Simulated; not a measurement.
# SnF3, r2SCAN: a self-consistent calculation at fixed positions

Program: an electronic-structure code (development build), plane waves with its own PAW datasets. The system is an isolated atom, molecule or cluster in a periodic box.

## Input

Lengths are in Å, energies in eV and positions fractional. Keys for the starting density, mixing and convergence are left out.

```yaml
crystal:
  lattice:
    - [10.982871, 0.0, 0.0]
    - [0.0, 11.402743, 0.0]
    - [0.0, 0.0, 11.436916]
  atoms:
    - { symbol: Sn, position: [0.532805443, 0.477932447, 0.531497262], spin: 1.0 }
    - { symbol: F, position: [0.596800834, 0.387269508, 0.39737594], spin: 0.0 }
    - { symbol: F, position: [0.403199166, 0.377575816, 0.60262406], spin: 0.0 }
    - { symbol: F, position: [0.462569914, 0.622424184, 0.473857476], spin: 0.0 }
kpoints:
  mp_grid: { grid: [1, 1, 1], shift: [0.0, 0.0, 0.0] }
magnetization:
  spin_polarized: true
scf:
  occupations: { method: gaussian, width: 0.0617 }
hamiltonian:
  pseudopotentials: { kind: paw }
  xc: r2scan
basis:
  ecutwfc: 500
```

## Result

- Free energy: -8466.7186 eV per cell, -2116.6797 eV per atom (its zero depends on the PAW datasets)
- Energy extrapolated to zero smearing: -8466.7186 eV per cell
- Valence electrons: 35
- k-points at the start of the run: 1
- Spin: collinear
- Total spin moment of the cell: about 1.0 μB

Electrons near each atom are the smooth valence density's integral over a sphere (radii in Å: Sn 1.40, F 0.96). The spheres may overlap, only waves up to 11 Å⁻¹ are summed, and the values aren't ionic charges. The spin moments are the program's own, from other spheres that don't overlap.

| Atom | Electrons | Spin moment, μB |
|---|---|---|
| Sn 1 | 12.35 | 0.08 |
| F 2 | 6.68 | 0.12 |
| F 3 | 6.67 | 0.13 |
| F 4 | 6.70 | 0.12 |

Long-wave Fourier components of the smooth valence density, as its integral over the cell times exp(-iG·r), in electrons:

| h k l | d, Å | Re | Im |
|---|---|---|---|
| 0 0 1 | 11.437 | -30.8 | 1.32 |
| 0 1 0 | 11.403 | -28.1 | -6.40 |
| 1 0 0 | 10.983 | -30.9 | 0.92 |
| 0 1 1 | 8.075 | 26.3 | 2.99 |
| 0 1 -1 | 8.075 | 23.6 | 5.75 |
| 1 0 1 | 7.922 | 31.5 | -2.06 |
| 1 0 -1 | 7.922 | 23.3 | 0.40 |
| 1 1 0 | 7.910 | 26.3 | 3.17 |
| 1 -1 0 | 7.910 | 23.7 | -6.08 |
| 1 1 1 | 6.506 | -27.7 | -3.68 |
| 1 1 -1 | 6.506 | -19.6 | 0.31 |
| 1 -1 1 | 6.506 | -22.7 | 8.94 |
| 1 -1 -1 | 6.506 | -19.4 | -0.28 |
| 0 0 2 | 5.718 | 20.4 | -2.20 |

This state isn't known to be the ground state.
